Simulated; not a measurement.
# Fe2S2, r2SCAN0: a self-consistent calculation at fixed positions

Program: an electronic-structure code (development build), plane waves with its own PAW datasets. The cell is a known structure type with other elements put in, at an estimated volume. It was generated, and needn't be a real material.

## Input

Lengths are in Å, energies in eV and positions fractional. Keys for the starting density, mixing and convergence are left out.

```yaml
crystal:
  lattice:
    - [3.549415, 0.0, 0.0]
    - [0.0, 3.549415, 0.0]
    - [0.0, 0.0, 5.202038]
  atoms:
    - { symbol: Fe, position: [0.0, 0.0, 0.0], spin: 4.0 }
    - { symbol: Fe, position: [0.5, 0.5, 0.0], spin: -4.0 }
    - { symbol: S, position: [0.0, 0.5, 0.26] }
    - { symbol: S, position: [0.5, 0.0, 0.74] }
kpoints:
  mp_grid: { grid: [5, 5, 4], shift: [0, 0, 0] }
magnetization:
  spin_polarized: true
scf:
  occupations: { method: fermi_dirac }
hamiltonian:
  pseudopotentials: { kind: paw }
  xc: r2scan0
basis:
  ecutwfc: 500
```

## Result

- Free energy: -10780.3117 eV per cell, -2695.0779 eV per atom (its zero depends on the PAW datasets)
- Energy extrapolated to zero smearing: -10780.3117 eV per cell
- Valence electrons: 44
- k-points at the start of the run: 18
- Spin: collinear
- Total spin moment of the cell: about 0.0 μB

Electrons near each atom are the smooth valence density's integral over a sphere (radii in Å: Fe 1.40, S 1.32). The spheres may overlap, only waves up to 11 Å⁻¹ are summed, and the values aren't ionic charges. The spin moments are the program's own, from other spheres that don't overlap.

| Atom | Electrons | Spin moment, μB |
|---|---|---|
| Fe 1 | 16.25 | 2.98 |
| Fe 2 | 16.25 | -2.98 |
| S 3 | 5.71 | 0.00 |
| S 4 | 5.71 | 0.00 |

Long-wave Fourier components of the smooth valence density, as its integral over the cell times exp(-iG·r), in electrons:

| h k l | d, Å | Re | Im |
|---|---|---|---|
| 0 0 1 | 5.202 | 27.4 | 0.00 |
| 0 1 1 | 2.932 | 0.00 | 5.11 |
| 0 1 -1 | 2.932 | 0.00 | -5.11 |
| 1 0 1 | 2.932 | 0.00 | -5.11 |
| 1 0 -1 | 2.932 | 0.00 | 5.11 |
| 0 0 2 | 2.601 | 16.9 | 0.00 |
| 1 1 0 | 2.510 | 16.8 | 0.00 |
| 1 -1 0 | 2.510 | 16.8 | 0.00 |
| 1 1 1 | 2.260 | 18.9 | 0.00 |
| 1 1 -1 | 2.260 | 18.9 | 0.00 |
| 1 -1 1 | 2.260 | 18.9 | 0.00 |
| 1 -1 -1 | 2.260 | 18.9 | 0.00 |
| 0 1 2 | 2.098 | 0.00 | 0.03 |
| 0 1 -2 | 2.098 | 0.00 | -0.03 |

This state isn't known to be the ground state. A hybrid can settle in a wrong state on a partly filled d or f shell, so these values are doubtful.
